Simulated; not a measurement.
# Zn4O4Ca2P4B, PBE: a self-consistent calculation at fixed positions

Program: an electronic-structure code (development build), plane waves with its own PAW datasets. The cell is a crystal's, with a point defect. It was generated, and needn't be a real material.

## Input

Lengths are in Å, energies in eV and positions fractional. Keys for the starting density, mixing and convergence are left out.

```yaml
crystal:
  lattice:
    - [7.90407, 4.560077, -0.113964]
    - [-2.703163, 4.678677, -0.049953]
    - [-0.04739, -0.112769, 7.743462]
  atoms:
    - { symbol: Zn, position: [0.33277, 0.994133, 0.700352] }
    - { symbol: Zn, position: [0.830402, 0.512863, 0.697652] }
    - { symbol: Zn, position: [0.162726, 0.496733, 0.304102] }
    - { symbol: Zn, position: [0.663429, 0.000115, 0.300963] }
    - { symbol: O, position: [0.340577, 0.995338, 0.450115] }
    - { symbol: O, position: [0.834289, 0.497483, 0.454265] }
    - { symbol: O, position: [0.172179, 0.509871, 0.558105] }
    - { symbol: O, position: [0.670182, 0.998439, 0.553577] }
    - { symbol: Ca, position: [0.002151, 0.990372, 0.00065] }
    - { symbol: Ca, position: [0.499456, 0.500521, 0.998646] }
    - { symbol: P, position: [0.334167, 0.999983, 0.247661] }
    - { symbol: P, position: [0.834217, 0.502038, 0.242021] }
    - { symbol: P, position: [0.16116, 0.496623, 0.754931] }
    - { symbol: P, position: [0.671277, 0.000281, 0.753286] }
    - { symbol: B, position: [0.990549, 0.890311, 0.512784] }
kpoints:
  mp_grid: { grid: [2, 4, 3], shift: [0.5, 0.0, 0.5] }
magnetization:
  spin_polarized: false
scf:
  occupations: { method: fermi_dirac, width: 0.023 }
  lower_state_search: "off"
hamiltonian:
  pseudopotentials: { kind: paw }
  xc: pbe
basis:
  ecutwfc: 420
```

## Result

- Free energy: -22348.8405 eV per cell, -1489.9227 eV per atom (its zero depends on the PAW datasets)
- Energy extrapolated to zero smearing: -22348.8349 eV per cell
- Valence electrons: 115
- k-points at the start of the run: 12
- Spin: not polarised

Electrons near each atom are the smooth valence density's integral over a sphere (radii in Å: Zn 1.40, O 0.95, Ca 1.40, P 1.39, B 1.15). The spheres may overlap, only waves up to 11 Å⁻¹ are summed, and the values aren't ionic charges.

| Atom | Electrons |
|---|---|
| Zn 1 | 11.03 |
| Zn 2 | 11.14 |
| Zn 3 | 11.00 |
| Zn 4 | 11.01 |
| O 5 | 5.81 |
| O 6 | 5.74 |
| O 7 | 5.84 |
| O 8 | 5.83 |
| Ca 9 | 8.20 |
| Ca 10 | 8.20 |
| P 11 | 5.23 |
| P 12 | 4.91 |
| P 13 | 5.41 |
| P 14 | 5.34 |
| B 15 | 1.87 |

Long-wave Fourier components of the smooth valence density, as its integral over the cell times exp(-iG·r), in electrons:

| h k l | d, Å | Re | Im |
|---|---|---|---|
| 1 0 0 | 9.123 | 2.58 | 0.35 |
| 0 0 1 | 7.741 | -20.6 | 0.87 |
| 1 0 -1 | 5.977 | -2.09 | -0.69 |
| 1 0 1 | 5.831 | -2.12 | -0.06 |
| 0 1 0 | 5.403 | 1.80 | 3.36 |
| 1 -1 0 | 4.651 | -21.1 | -1.82 |
| 1 1 0 | 4.647 | -21.6 | 1.74 |
| 2 0 0 | 4.561 | -20.2 | 0.04 |
| 0 1 -1 | 4.470 | 0.08 | -1.24 |
| 0 1 1 | 4.392 | -2.71 | -1.63 |
| 1 1 -1 | 4.036 | 11.7 | -1.46 |
| 1 -1 1 | 3.993 | 44.3 | 1.16 |
| 1 -1 -1 | 3.981 | 11.0 | -0.40 |
| 2 0 -1 | 3.974 | 43.5 | 0.85 |

This state isn't known to be the ground state.
